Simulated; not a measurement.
# ReO6CuSr2, PBE: a self-consistent calculation at fixed positions

Program: an electronic-structure code (development build), plane waves with its own PAW datasets. The cell is a known structure type with other elements put in, then strained and with its atoms displaced. It was generated, and needn't be a real material.

## Input

Lengths are in Å, energies in eV and positions fractional. Keys for the starting density, mixing and convergence are left out.

```yaml
crystal:
  lattice:
    - [0.158213, 5.428503, -0.10051]
    - [5.504752, 0.158213, -0.001993]
    - [2.8329, 2.864834, -3.909367]
  atoms:
    - { symbol: Re, position: [0.99736, 0.02029, 0.981767] }
    - { symbol: O, position: [0.241599, 0.236752, 0.021229] }
    - { symbol: O, position: [0.234886, 0.745435, 0.989986] }
    - { symbol: O, position: [0.756577, 0.725654, 0.014867] }
    - { symbol: O, position: [0.764731, 0.273211, 0.991652] }
    - { symbol: Cu, position: [0.49157, 0.481404, 0.015738] }
    - { symbol: O, position: [0.244217, 0.241859, 0.51766] }
    - { symbol: O, position: [0.728109, 0.751649, 0.485929] }
    - { symbol: Sr, position: [0.751158, 0.253725, 0.468531] }
    - { symbol: Sr, position: [0.230115, 0.770659, 0.491747] }
kpoints:
  mp_grid: { grid: [4, 4, 5], shift: [0.5, 0.5, 0.5] }
magnetization:
  spin_polarized: false
scf:
  occupations: { method: fermi_dirac }
  lower_state_search: "off"
hamiltonian:
  pseudopotentials: { kind: paw }
  xc: pbe
basis:
  ecutwfc: 420
```

## Result

- Free energy: -27989.7411 eV per cell, -2798.9741 eV per atom (its zero depends on the PAW datasets)
- Energy extrapolated to zero smearing: -27989.6715 eV per cell
- Valence electrons: 90
- k-points at the start of the run: 40
- Spin: not polarised

Electrons near each atom are the smooth valence density's integral over a sphere (radii in Å: Re 1.40, O 0.95, Cu 1.40, Sr 1.40). The spheres may overlap, only waves up to 11 Å⁻¹ are summed, and the values aren't ionic charges.

| Atom | Electrons |
|---|---|
| Re 1 | 14.92 |
| O 2 | 5.73 |
| O 3 | 5.75 |
| O 4 | 5.72 |
| O 5 | 5.85 |
| Cu 6 | 19.72 |
| O 7 | 5.85 |
| O 8 | 5.73 |
| Sr 9 | 8.11 |
| Sr 10 | 8.11 |

Long-wave Fourier components of the smooth valence density, as its integral over the cell times exp(-iG·r), in electrons:

| h k l | d, Å | Re | Im |
|---|---|---|---|
| 1 0 1 | 4.513 | -2.65 | 2.23 |
| 0 1 0 | 4.479 | -5.89 | -3.19 |
| 0 1 1 | 4.475 | -8.20 | -0.51 |
| 1 0 0 | 4.359 | -3.87 | -0.66 |
| 1 1 1 | 3.976 | 23.8 | 0.73 |
| 0 0 1 | 3.856 | 24.0 | -2.41 |
| 1 -1 0 | 3.752 | 23.8 | -2.26 |
| 1 1 2 | 2.805 | 21.1 | 3.10 |
| 0 2 1 | 2.749 | 20.9 | 0.32 |
| 1 1 0 | 2.732 | 20.6 | -1.07 |
| 1 -1 1 | 2.725 | 20.1 | -1.63 |
| 2 0 1 | 2.709 | 20.3 | 4.83 |
| 1 -1 -1 | 2.655 | 20.1 | 0.12 |
| 1 2 2 | 2.399 | -5.72 | -0.86 |

This state isn't known to be the ground state.
